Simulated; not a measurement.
# Li4Zn2Sn2Se8, r2SCAN: a self-consistent calculation at fixed positions

Program: an electronic-structure code (development build), plane waves with its own PAW datasets. The cell matches entry 7035178 of the Crystallography Open Database, at 1.021 times its volume per atom.

## Input

Lengths are in Å, energies in eV and positions fractional. Keys for the starting density, mixing and convergence are left out.

```yaml
crystal:
  lattice:
    - [6.73163541, 0.0, 0.0]
    - [0.0, 7.07955607, 0.0]
    - [-0.00731087, 0.0, 8.38171586]
  atoms:
    - { symbol: Li, position: [0.375, 0.159, 0.358] }
    - { symbol: Li, position: [0.875, 0.841, 0.858] }
    - { symbol: Li, position: [0.371, 0.6693, 0.092] }
    - { symbol: Li, position: [0.871, 0.3307, 0.592] }
    - { symbol: Zn, position: [0.36664, 0.67509, 0.61002] }
    - { symbol: Zn, position: [0.86664, 0.32491, 0.11002] }
    - { symbol: Sn, position: [0.86643, 0.82667, 0.35889] }
    - { symbol: Sn, position: [0.36643, 0.17333, 0.85889] }
    - { symbol: Se, position: [0.48956, 0.8181, 0.36109] }
    - { symbol: Se, position: [0.98956, 0.1819, 0.86109] }
    - { symbol: Se, position: [0.48933, 0.343, 0.61073] }
    - { symbol: Se, position: [0.98933, 0.657, 0.11073] }
    - { symbol: Se, position: [0.48955, 0.83501, 0.8544] }
    - { symbol: Se, position: [0.98955, 0.16499, 0.3544] }
    - { symbol: Se, position: [0.997, 0.67102, 0.60871] }
    - { symbol: Se, position: [0.497, 0.32898, 0.10871] }
kpoints:
  mp_grid: { grid: [3, 3, 2], shift: [0.5, 0.5, 0.0] }
magnetization:
  spin_polarized: false
scf:
  occupations: { method: cold, width: 0.0478 }
  lower_state_search: "off"
hamiltonian:
  pseudopotentials: { kind: paw }
  xc: r2scan
basis:
  ecutwfc: 500
```

## Result

- Free energy: -63389.2996 eV per cell, -3961.8312 eV per atom (its zero depends on the PAW datasets)
- Energy extrapolated to zero smearing: -63389.2996 eV per cell
- Valence electrons: 192
- k-points at the start of the run: 8
- Spin: not polarised

Electrons near each atom are the smooth valence density's integral over a sphere (radii in Å: Li 1.40, Zn 1.40, Sn 1.40, Se 1.40). The spheres may overlap, only waves up to 11 Å⁻¹ are summed, and the values aren't ionic charges.

| Atom | Electrons |
|---|---|
| Li 1 | 2.75 |
| Li 2 | 2.75 |
| Li 3 | 2.79 |
| Li 4 | 2.79 |
| Zn 5 | 11.27 |
| Zn 6 | 11.27 |
| Sn 7 | 12.29 |
| Sn 8 | 12.29 |
| Se 9 | 15.14 |
| Se 10 | 15.14 |
| Se 11 | 15.12 |
| Se 12 | 15.12 |
| Se 13 | 15.14 |
| Se 14 | 15.14 |
| Se 15 | 15.13 |
| Se 16 | 15.13 |

Long-wave Fourier components of the smooth valence density, as the integral over the cell of the density times exp(-iG·r), in electrons:

| h k l | d, Å | Re | Im |
|---|---|---|---|
| 0 1 0 | 7.080 | -1.39 | 0.00 |
| 0 1 1 | 5.409 | 2.67 | -23.8 |
| 0 1 -1 | 5.409 | -2.67 | -23.8 |
| 1 0 -1 | 5.251 | -17.9 | 18.7 |
| 1 0 1 | 5.246 | 20.4 | -15.3 |
| 1 1 0 | 4.878 | 0.51 | -0.85 |
| 1 -1 0 | 4.878 | -0.51 | 0.85 |
| 1 1 -1 | 4.217 | -9.21 | -6.42 |
| 1 -1 -1 | 4.217 | -9.21 | -6.42 |
| 1 1 1 | 4.215 | -8.20 | -9.26 |
| 1 -1 1 | 4.215 | -8.20 | -9.26 |
| 0 0 2 | 4.191 | -0.82 | 0.52 |
| 0 1 2 | 3.606 | -14.2 | 67.0 |
| 0 1 -2 | 3.606 | -14.2 | -67.0 |

This state isn't known to be the ground state.
